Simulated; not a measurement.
# Ag6S8P2, PBE: a self-consistent calculation at fixed positions

Program: an electronic-structure code (development build), plane waves with its own PAW datasets. The cell is a slab in vacuum. It was generated, and needn't be a real material.

## Input

Lengths are in Å, energies in eV and positions fractional. Keys for the starting density, mixing and convergence are left out.

```yaml
crystal:
  lattice:
    - [6.573586, 0.0, 0.0]
    - [-0.259162, -7.790114, 0.0]
    - [0.0, 0.0, 16.460434]
  atoms:
    - { symbol: Ag, position: [0.667386, 0.517649, 0.212015] }
    - { symbol: Ag, position: [0.356573, 0.010805, 0.00374] }
    - { symbol: Ag, position: [0.198698, 0.785932, 0.22461] }
    - { symbol: Ag, position: [0.805187, 0.754674, 0.03808] }
    - { symbol: Ag, position: [0.235711, 0.211193, 0.239949] }
    - { symbol: Ag, position: [0.810303, 0.281573, 0.041718] }
    - { symbol: S, position: [0.882632, 0.803182, 0.19474] }
    - { symbol: S, position: [0.187751, 0.729961, 0.392123] }
    - { symbol: S, position: [0.872839, 0.239822, 0.171406] }
    - { symbol: S, position: [0.163688, 0.298703, 0.390743] }
    - { symbol: S, position: [0.723214, 0.999513, 0.355592] }
    - { symbol: S, position: [0.323254, 0.521371, 0.148623] }
    - { symbol: S, position: [0.432301, 0.009548, 0.169732] }
    - { symbol: S, position: [0.630659, 0.486031, 0.38157] }
    - { symbol: P, position: [0.723783, 0.029162, 0.215517] }
    - { symbol: P, position: [0.33426, 0.474291, 0.030466] }
kpoints:
  mp_grid: { grid: [3, 3, 1], shift: [0.5, 0.5, 0.0] }
magnetization:
  spin_polarized: false
scf:
  occupations: { method: fermi_dirac }
  lower_state_search: "off"
hamiltonian:
  pseudopotentials: { kind: paw }
  xc: pbe
basis:
  ecutwfc: 420
```

## Result

- Free energy: -54259.1403 eV per cell, -3391.1963 eV per atom (its zero depends on the PAW datasets)
- Energy extrapolated to zero smearing: -54258.9155 eV per cell
- Valence electrons: 172
- k-points at the start of the run: 5
- Spin: not polarised

Electrons near each atom are the smooth valence density's integral over a sphere (radii in Å: Ag 1.40, S 1.32, P 1.39). The spheres may overlap, only waves up to 11 Å⁻¹ are summed, and the values aren't ionic charges.

| Atom | Electrons |
|---|---|
| Ag 1 | 17.94 |
| Ag 2 | 17.76 |
| Ag 3 | 18.24 |
| Ag 4 | 17.79 |
| Ag 5 | 18.00 |
| Ag 6 | 18.00 |
| S 7 | 5.62 |
| S 8 | 4.77 |
| S 9 | 5.65 |
| S 10 | 4.78 |
| S 11 | 4.96 |
| S 12 | 5.50 |
| S 13 | 5.54 |
| S 14 | 4.76 |
| P 15 | 5.24 |
| P 16 | 4.37 |

Long-wave Fourier components of the smooth valence density, as the integral over the cell of the density times exp(-iG·r), in electrons:

| h k l | d, Å | Re | Im |
|---|---|---|---|
| 0 0 1 | 16.460 | 63.0 | -107 |
| 0 0 2 | 8.230 | -11.3 | -33.9 |
| 0 1 0 | 7.790 | 5.03 | -0.40 |
| 0 1 1 | 7.041 | 11.4 | 4.70 |
| 0 1 -1 | 7.041 | 10.0 | -4.40 |
| 1 0 0 | 6.570 | -2.13 | 0.60 |
| 1 0 1 | 6.102 | -9.29 | 14.2 |
| 1 0 -1 | 6.102 | 3.19 | 16.2 |
| 0 1 2 | 5.658 | 12.7 | 1.33 |
| 0 1 -2 | 5.658 | 7.96 | -5.77 |
| 0 0 3 | 5.487 | 13.7 | 7.96 |
| 1 0 2 | 5.135 | 12.3 | 20.3 |
| 1 0 -2 | 5.135 | -14.4 | 23.3 |
| 1 -1 0 | 5.107 | 2.19 | -27.4 |

This state isn't known to be the ground state.
